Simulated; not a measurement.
# Cu4Zn2Si2S8, PBE: a self-consistent calculation at fixed positions

Program: an electronic-structure code (development build), plane waves with its own PAW datasets. The cell is a slab in vacuum. It was generated, and needn't be a real material.

## Input

Lengths are in Å, energies in eV and positions fractional. Keys for the starting density, mixing and convergence are left out.

```yaml
crystal:
  lattice:
    - [6.45242, 0.0, 0.0]
    - [-0.164244, -7.499335, 0.0]
    - [0.0, 0.0, 13.312224]
  atoms:
    - { symbol: Cu, position: [0.196953, 0.238816, 0.303127], spin: 1.0 }
    - { symbol: Cu, position: [0.836047, 0.249563, 0.074826], spin: 1.0 }
    - { symbol: Cu, position: [0.1718, 0.760205, 0.320793], spin: 1.0 }
    - { symbol: Cu, position: [0.826908, 0.734106, 0.072482], spin: 1.0 }
    - { symbol: Zn, position: [0.353555, 0.005751, 0.065326] }
    - { symbol: Zn, position: [0.635279, 0.507723, 0.31965] }
    - { symbol: Si, position: [0.688888, 0.021721, 0.316445] }
    - { symbol: Si, position: [0.328448, 0.491348, 0.089566] }
    - { symbol: S, position: [0.37691, 0.000418, 0.37773] }
    - { symbol: S, position: [0.655407, 0.508429, 0.142966] }
    - { symbol: S, position: [0.688039, 0.007181, 0.158572] }
    - { symbol: S, position: [0.353879, 0.533631, 0.377252] }
    - { symbol: S, position: [0.16845, 0.266403, 0.128817] }
    - { symbol: S, position: [0.83545, 0.255535, 0.36786] }
    - { symbol: S, position: [0.180306, 0.749106, 0.138142] }
    - { symbol: S, position: [0.83215, 0.805796, 0.355087] }
kpoints:
  mp_grid: { grid: [3, 3, 1], shift: [0.5, 0.0, 0.0] }
magnetization:
  spin_polarized: true
scf:
  occupations: { method: fermi_dirac, width: 0.0177 }
hamiltonian:
  pseudopotentials: { kind: paw }
  xc: pbe
basis:
  ecutwfc: 420
```

## Result

- Free energy: -41628.6588 eV per cell, -2601.7912 eV per atom (its zero depends on the PAW datasets)
- Energy extrapolated to zero smearing: -41628.6546 eV per cell
- Valence electrons: 156
- k-points at the start of the run: 5
- Spin: collinear
- Total spin moment of the cell: about 0.6 μB

Electrons near each atom are the smooth valence density's integral over a sphere (radii in Å: Cu 1.40, Zn 1.40, Si 1.40, S 1.32). The spheres may overlap, only waves up to 11 Å⁻¹ are summed, and the values aren't ionic charges. The spin moments are the program's own, from other spheres that don't overlap.

| Atom | Electrons | Spin moment, μB |
|---|---|---|
| Cu 1 | 18.37 | 0.00 |
| Cu 2 | 18.44 | 0.00 |
| Cu 3 | 18.67 | -0.03 |
| Cu 4 | 18.38 | 0.00 |
| Zn 5 | 11.02 | 0.02 |
| Zn 6 | 11.67 | 0.00 |
| Si 7 | 4.41 | 0.00 |
| Si 8 | 3.65 | 0.11 |
| S 9 | 5.37 | -0.01 |
| S 10 | 5.48 | 0.03 |
| S 11 | 5.51 | 0.01 |
| S 12 | 5.52 | -0.03 |
| S 13 | 5.57 | 0.03 |
| S 14 | 5.43 | 0.00 |
| S 15 | 5.34 | 0.03 |
| S 16 | 5.60 | 0.00 |

Long-wave Fourier components of the smooth valence density, as its integral over the cell times exp(-iG·r), in electrons:

| h k l | d, Å | Re | Im |
|---|---|---|---|
| 0 0 1 | 13.312 | 25.1 | -107 |
| 0 1 0 | 7.499 | 1.73 | 0.32 |
| 0 0 2 | 6.656 | -9.75 | -3.31 |
| 0 1 1 | 6.534 | 6.37 | -1.02 |
| 0 1 -1 | 6.534 | 6.65 | -4.41 |
| 1 0 0 | 6.451 | 13.5 | -0.73 |
| 1 0 1 | 5.805 | -1.00 | 15.4 |
| 1 0 -1 | 5.805 | 17.1 | 32.9 |
| 0 1 2 | 4.978 | 2.91 | -4.97 |
| 0 1 -2 | 4.978 | 11.1 | 7.90 |
| 1 -1 0 | 4.944 | 2.60 | -13.0 |
| 1 1 0 | 4.838 | 0.85 | -12.0 |
| 1 -1 1 | 4.635 | -13.3 | -8.41 |
| 1 -1 -1 | 4.635 | 3.46 | 2.63 |

This state isn't known to be the ground state.
